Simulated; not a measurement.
# Sb4Na4O8, PBE: a self-consistent calculation at fixed positions

Program: an electronic-structure code (development build), plane waves with its own PAW datasets. The cell is a known structure type with other elements put in, at an estimated volume. It was generated, and needn't be a real material.

## Input

Lengths are in Å, energies in eV and positions fractional. Keys for the starting density, mixing and convergence are left out.

```yaml
crystal:
  lattice:
    - [-0.070426, 6.654836, 3.341778]
    - [4.973717, 0.0, 3.341778]
    - [5.114569, 0.0, -3.341778]
  atoms:
    - { symbol: Sb, position: [0.624, 0.688, 0.062] }
    - { symbol: Sb, position: [0.376, 0.312, 0.938] }
    - { symbol: Na, position: [0.124, 0.438, 0.312] }
    - { symbol: Na, position: [0.876, 0.562, 0.688] }
    - { symbol: Sb, position: [0.092, 0.954, 0.796] }
    - { symbol: Sb, position: [0.908, 0.046, 0.204] }
    - { symbol: O, position: [0.624, 0.938, 0.272] }
    - { symbol: O, position: [0.624, 0.438, 0.852] }
    - { symbol: O, position: [0.376, 0.062, 0.728] }
    - { symbol: O, position: [0.376, 0.562, 0.148] }
    - { symbol: Na, position: [0.624, 0.188, 0.562] }
    - { symbol: Na, position: [0.376, 0.812, 0.438] }
    - { symbol: O, position: [0.125, 0.1685, 0.0435] }
    - { symbol: O, position: [0.125, 0.7065, 0.5815] }
    - { symbol: O, position: [0.875, 0.8315, 0.9565] }
    - { symbol: O, position: [0.875, 0.2935, 0.4185] }
kpoints:
  mp_grid: { grid: [3, 4, 4], shift: [0.0, 0.5, 0.5] }
magnetization:
  spin_polarized: false
scf:
  occupations: { method: fermi_dirac, width: 0.0681 }
  lower_state_search: "off"
hamiltonian:
  pseudopotentials: { kind: paw }
  xc: pbe
basis:
  ecutwfc: 420
```

## Result

- Free energy: -36422.4050 eV per cell, -2276.4003 eV per atom (its zero depends on the PAW datasets)
- Energy extrapolated to zero smearing: -36422.4043 eV per cell
- Valence electrons: 144
- k-points at the start of the run: 24
- Spin: not polarised

Electrons near each atom are the smooth valence density's integral over a sphere (radii in Å: Sb 1.40, Na 1.40, O 0.95). The spheres may overlap, only waves up to 11 Å⁻¹ are summed, and the values aren't ionic charges.

| Atom | Electrons |
|---|---|
| Sb 1 | 12.96 |
| Sb 2 | 12.96 |
| Na 3 | 8.39 |
| Na 4 | 8.39 |
| Sb 5 | 12.99 |
| Sb 6 | 12.99 |
| O 7 | 5.60 |
| O 8 | 5.60 |
| O 9 | 5.60 |
| O 10 | 5.60 |
| Na 11 | 8.39 |
| Na 12 | 8.39 |
| O 13 | 5.63 |
| O 14 | 5.63 |
| O 15 | 5.63 |
| O 16 | 5.63 |

Long-wave Fourier components of the smooth valence density, as the integral over the cell of the density times exp(-iG·r), in electrons:

| h k l | d, Å | Re | Im |
|---|---|---|---|
| 1 0 0 | 6.655 | 3.16 | 0.00 |
| 0 0 1 | 5.182 | 14.7 | 0.00 |
| 1 0 -1 | 5.182 | -14.7 | 0.00 |
| 1 1 0 | 5.097 | 7.70 | 0.00 |
| 0 1 0 | 5.097 | 7.70 | 0.00 |
| 1 1 1 | 4.019 | -3.47 | 0.00 |
| 1 -1 -1 | 4.019 | 3.47 | 0.00 |
| 1 0 1 | 3.484 | 0.17 | 0.00 |
| 2 0 -1 | 3.484 | -0.17 | 0.00 |
| 2 1 0 | 3.458 | 13.0 | 0.00 |
| 1 -1 0 | 3.458 | 13.0 | 0.00 |
| 2 0 0 | 3.327 | 8.38 | 0.00 |
| 2 1 -1 | 2.986 | 2.31 | 0.00 |
| 0 1 -1 | 2.986 | -2.31 | 0.00 |

This state isn't known to be the ground state.
